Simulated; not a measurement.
# Fe2Al4Se8, r2SCAN +U: a self-consistent calculation at fixed positions

Program: an electronic-structure code (development build), plane waves with its own PAW datasets. The cell is a known structure type with other elements put in, at an estimated volume. It was generated, and needn't be a real material.

## Input

Lengths are in Å, energies in eV and positions fractional. Keys for the starting density, mixing and convergence are left out.

```yaml
crystal:
  lattice:
    - [0.0, 5.339598, 5.339598]
    - [5.339598, 0.0, 5.339598]
    - [5.339598, 5.339598, 0.0]
  atoms:
    - { symbol: Fe, position: [0.0, 0.0, 0.0] }
    - { symbol: Fe, position: [0.25, 0.25, 0.25] }
    - { symbol: Al, position: [0.625, 0.625, 0.625] }
    - { symbol: Al, position: [0.125, 0.625, 0.625] }
    - { symbol: Al, position: [0.625, 0.625, 0.125] }
    - { symbol: Al, position: [0.625, 0.125, 0.625] }
    - { symbol: Se, position: [0.383, 0.383, 0.383] }
    - { symbol: Se, position: [0.399, 0.867, 0.867] }
    - { symbol: Se, position: [0.383, 0.383, 0.851] }
    - { symbol: Se, position: [0.867, 0.399, 0.867] }
    - { symbol: Se, position: [0.851, 0.383, 0.383] }
    - { symbol: Se, position: [0.867, 0.867, 0.867] }
    - { symbol: Se, position: [0.383, 0.851, 0.383] }
    - { symbol: Se, position: [0.867, 0.867, 0.399] }
kpoints:
  mp_grid: { grid: [3, 3, 3], shift: [0.0, 0.0, 0.0] }
magnetization:
  spin_polarized: false
scf:
  occupations: { method: methfessel_paxton, width: 0.0233 }
  lower_state_search: "off"
hamiltonian:
  pseudopotentials: { kind: paw }
  xc: r2scan
  hubbard: { projectors: atomic, sites: [{ species: Fe, l: d, u_eff: 4.14 }] }
basis:
  ecutwfc: 500
```

## Result

- Free energy: -54957.9983 eV per cell, -3925.5713 eV per atom (its zero depends on the PAW datasets)
- Energy extrapolated to zero smearing: -54957.9976 eV per cell
- Valence electrons: 172
- k-points at the start of the run: 4
- Spin: not polarised

Electrons near each atom are the smooth valence density's integral over a sphere (radii in Å: Fe 1.40, Al 1.40, Se 1.40). The spheres may overlap, only waves up to 11 Å⁻¹ are summed, and the values aren't ionic charges.

| Atom | Electrons |
|---|---|
| Fe 1 | 15.36 |
| Fe 2 | 15.36 |
| Al 3 | 2.07 |
| Al 4 | 2.07 |
| Al 5 | 2.07 |
| Al 6 | 2.07 |
| Se 7 | 15.15 |
| Se 8 | 15.15 |
| Se 9 | 15.15 |
| Se 10 | 15.15 |
| Se 11 | 15.15 |
| Se 12 | 15.15 |
| Se 13 | 15.15 |
| Se 14 | 15.15 |

Eigenvalues of the Hubbard occupation matrices (for one spin):

- Fe 1 3d: 0.53 0.53 0.53 0.99 0.99
- Fe 2 3d: 0.53 0.53 0.53 0.99 0.99

Long-wave Fourier components of the smooth valence density, as its integral over the cell times exp(-iG·r), in electrons:

| h k l | d, Å | Re | Im |
|---|---|---|---|
| 0 0 1 | 6.166 | 5.66 | -5.66 |
| 0 1 0 | 6.166 | 5.66 | -5.66 |
| 1 0 0 | 6.166 | 5.66 | -5.66 |
| 1 1 1 | 6.166 | 5.66 | 5.66 |
| 1 2 1 | 3.776 | 26.4 | 0.00 |
| 2 1 1 | 3.776 | 26.4 | 0.00 |
| 0 1 -1 | 3.776 | 26.4 | 0.00 |
| 1 0 -1 | 3.776 | 26.4 | 0.00 |
| 1 1 2 | 3.776 | 26.4 | 0.00 |
| 1 -1 0 | 3.776 | 26.4 | 0.00 |
| 0 1 2 | 3.220 | 11.0 | 11.0 |
| 0 2 1 | 3.220 | 11.0 | 11.0 |
| 1 0 2 | 3.220 | 11.0 | 11.0 |
| 1 1 -1 | 3.220 | 11.0 | -11.0 |

A later search on this cell and these settings reached a state 195 meV per atom lower, so the state above isn't the ground state.
